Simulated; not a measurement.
# Sr2Se4P4, PBEsol: a self-consistent calculation at fixed positions

Program: an electronic-structure code (development build), plane waves with its own PAW datasets. The cell is a known structure type with other elements put in, then strained and with its atoms displaced. It was generated, and needn't be a real material.

## Input

Lengths are in Å, energies in eV and positions fractional. Keys for the starting density, mixing and convergence are left out.

```yaml
crystal:
  lattice:
    - [2.010995, 3.460752, -0.021734]
    - [-2.007977, 3.45901, 0.002101]
    - [-0.103688, -0.04931, 17.325749]
  atoms:
    - { symbol: Sr, position: [0.959164, 0.9448, 0.49722] }
    - { symbol: Sr, position: [0.049934, 0.021355, 0.0136] }
    - { symbol: Se, position: [0.644777, 0.650789, 0.32407] }
    - { symbol: Se, position: [0.392653, 0.298073, 0.820387] }
    - { symbol: Se, position: [0.624712, 0.628381, 0.161452] }
    - { symbol: Se, position: [0.28707, 0.284095, 0.658088] }
    - { symbol: P, position: [0.364045, 0.321009, 0.371301] }
    - { symbol: P, position: [0.613239, 0.694094, 0.897999] }
    - { symbol: P, position: [0.365168, 0.300175, 0.116089] }
    - { symbol: P, position: [0.702991, 0.652397, 0.625146] }
kpoints:
  mp_grid: { grid: [5, 5, 1], shift: [0.5, 0.5, 0.5] }
magnetization:
  spin_polarized: false
scf:
  occupations: { method: cold, width: 0.0143 }
  lower_state_search: "off"
hamiltonian:
  pseudopotentials: { kind: paw }
  xc: pbesol
basis:
  ecutwfc: 420
```

## Result

- Free energy: -31641.2101 eV per cell, -3164.1210 eV per atom (its zero depends on the PAW datasets)
- Energy extrapolated to zero smearing: -31641.2101 eV per cell
- Valence electrons: 104
- k-points at the start of the run: 13
- Spin: not polarised

Electrons near each atom are the smooth valence density's integral over a sphere (radii in Å: Sr 1.40, Se 1.40, P 1.39). The spheres may overlap, only waves up to 11 Å⁻¹ are summed, and the values aren't ionic charges.

| Atom | Electrons |
|---|---|
| Sr 1 | 8.07 |
| Sr 2 | 8.18 |
| Se 3 | 15.01 |
| Se 4 | 14.75 |
| Se 5 | 15.12 |
| Se 6 | 15.21 |
| P 7 | 4.52 |
| P 8 | 4.32 |
| P 9 | 4.71 |
| P 10 | 4.78 |

Long-wave Fourier components of the smooth valence density, as its integral over the cell times exp(-iG·r), in electrons:

| h k l | d, Å | Re | Im |
|---|---|---|---|
| 0 0 1 | 17.325 | 0.10 | -1.39 |
| 0 0 2 | 8.662 | -12.4 | -4.93 |
| 0 0 3 | 5.775 | 1.96 | -1.74 |
| 0 0 4 | 4.331 | -22.1 | -6.38 |
| 1 0 0 | 3.476 | -22.5 | -1.23 |
| 0 1 0 | 3.474 | -14.5 | -3.79 |
| 0 0 5 | 3.465 | 0.42 | -0.95 |
| 1 1 0 | 3.460 | -13.4 | -6.15 |
| 1 0 -1 | 3.417 | -31.0 | -3.36 |
| 0 1 1 | 3.411 | 29.1 | 6.32 |
| 0 1 -1 | 3.401 | -30.3 | -7.69 |
| 1 0 1 | 3.400 | 21.7 | 2.87 |
| 1 1 -1 | 3.397 | 34.6 | 5.03 |
| 1 1 1 | 3.389 | -22.9 | -15.0 |

This state isn't known to be the ground state.
